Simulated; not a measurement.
# Ge4Rh4Ca2, PBE: a self-consistent calculation at fixed positions

Program: an electronic-structure code (development build), plane waves with its own PAW datasets. The cell is a slab in vacuum. It was generated, and needn't be a real material.

## Input

Lengths are in Å, energies in eV and positions fractional. Keys for the starting density, mixing and convergence are left out.

```yaml
crystal:
  lattice:
    - [4.011491, 0.0, 0.0]
    - [1.959952, -5.559979, 0.0]
    - [0.0, 0.0, 23.79470423]
  atoms:
    - { symbol: Ge, position: [0.462122, 0.075964, 0.42327344] }
    - { symbol: Ge, position: [0.586049, 0.830847, 0.59210165] }
    - { symbol: Ge, position: [0.687872, 0.705349, 0.38195255] }
    - { symbol: Ge, position: [0.847793, 0.425509, 0.54405185] }
    - { symbol: Rh, position: [0.831221, 0.354008, 0.4444445] }
    - { symbol: Rh, position: [0.974732, 0.099247, 0.60288781] }
    - { symbol: Rh, position: [0.224398, 0.499689, 0.35722234] }
    - { symbol: Rh, position: [0.404943, 0.189925, 0.5293679] }
    - { symbol: Ca, position: [0.102147, 0.770993, 0.4878823] }
    - { symbol: Ca, position: [0.262846, 0.553251, 0.64277766] }
kpoints:
  mp_grid: { grid: [5, 3, 1], shift: [0.5, 0.5, 0.0] }
magnetization:
  spin_polarized: false
scf:
  occupations: { method: fermi_dirac, width: 0.0525 }
  lower_state_search: "off"
hamiltonian:
  pseudopotentials: { kind: paw }
  xc: pbe
efield:
  axis: 3
  dipole_correction: true
  amplitude: 0.045
basis:
  ecutwfc: 420
```

## Result

- Free energy: -46426.5977 eV per cell, -4642.6598 eV per atom (its zero depends on the PAW datasets)
- Energy extrapolated to zero smearing: -46426.5712 eV per cell
- Valence electrons: 144
- k-points at the start of the run: 8
- Spin: not polarised

Electrons near each atom are the smooth valence density's integral over a sphere (radii in Å: Ge 1.40, Rh 1.40, Ca 1.40). The spheres may overlap, only waves up to 11 Å⁻¹ are summed, and the values aren't ionic charges.

| Atom | Electrons |
|---|---|
| Ge 1 | 13.09 |
| Ge 2 | 13.26 |
| Ge 3 | 13.44 |
| Ge 4 | 13.65 |
| Rh 5 | 16.31 |
| Rh 6 | 16.38 |
| Rh 7 | 16.20 |
| Rh 8 | 16.52 |
| Ca 9 | 8.51 |
| Ca 10 | 8.50 |

Long-wave Fourier components of the smooth valence density, as its integral over the cell times exp(-iG·r), in electrons:

| h k l | d, Å | Re | Im |
|---|---|---|---|
| 0 0 1 | 23.795 | -120 | -3.21 |
| 0 0 2 | 11.897 | 62.2 | 2.10 |
| 0 0 3 | 7.932 | -2.44 | 3.73 |
| 0 0 4 | 5.949 | -31.9 | -10.2 |
| 0 1 0 | 5.560 | -10.1 | -12.0 |
| 0 1 1 | 5.414 | 7.95 | 28.6 |
| 0 1 -1 | 5.414 | 1.42 | -0.08 |
| 0 1 2 | 5.037 | 1.61 | -38.5 |
| 0 1 -2 | 5.037 | 10.4 | 0.85 |
| 0 0 5 | 4.759 | 34.0 | 12.4 |
| 0 1 3 | 4.553 | -8.11 | 34.5 |
| 0 1 -3 | 4.553 | -13.5 | 7.89 |
| 0 1 4 | 4.062 | 3.91 | -17.4 |
| 0 1 -4 | 4.062 | 2.65 | -17.6 |

This state isn't known to be the ground state.
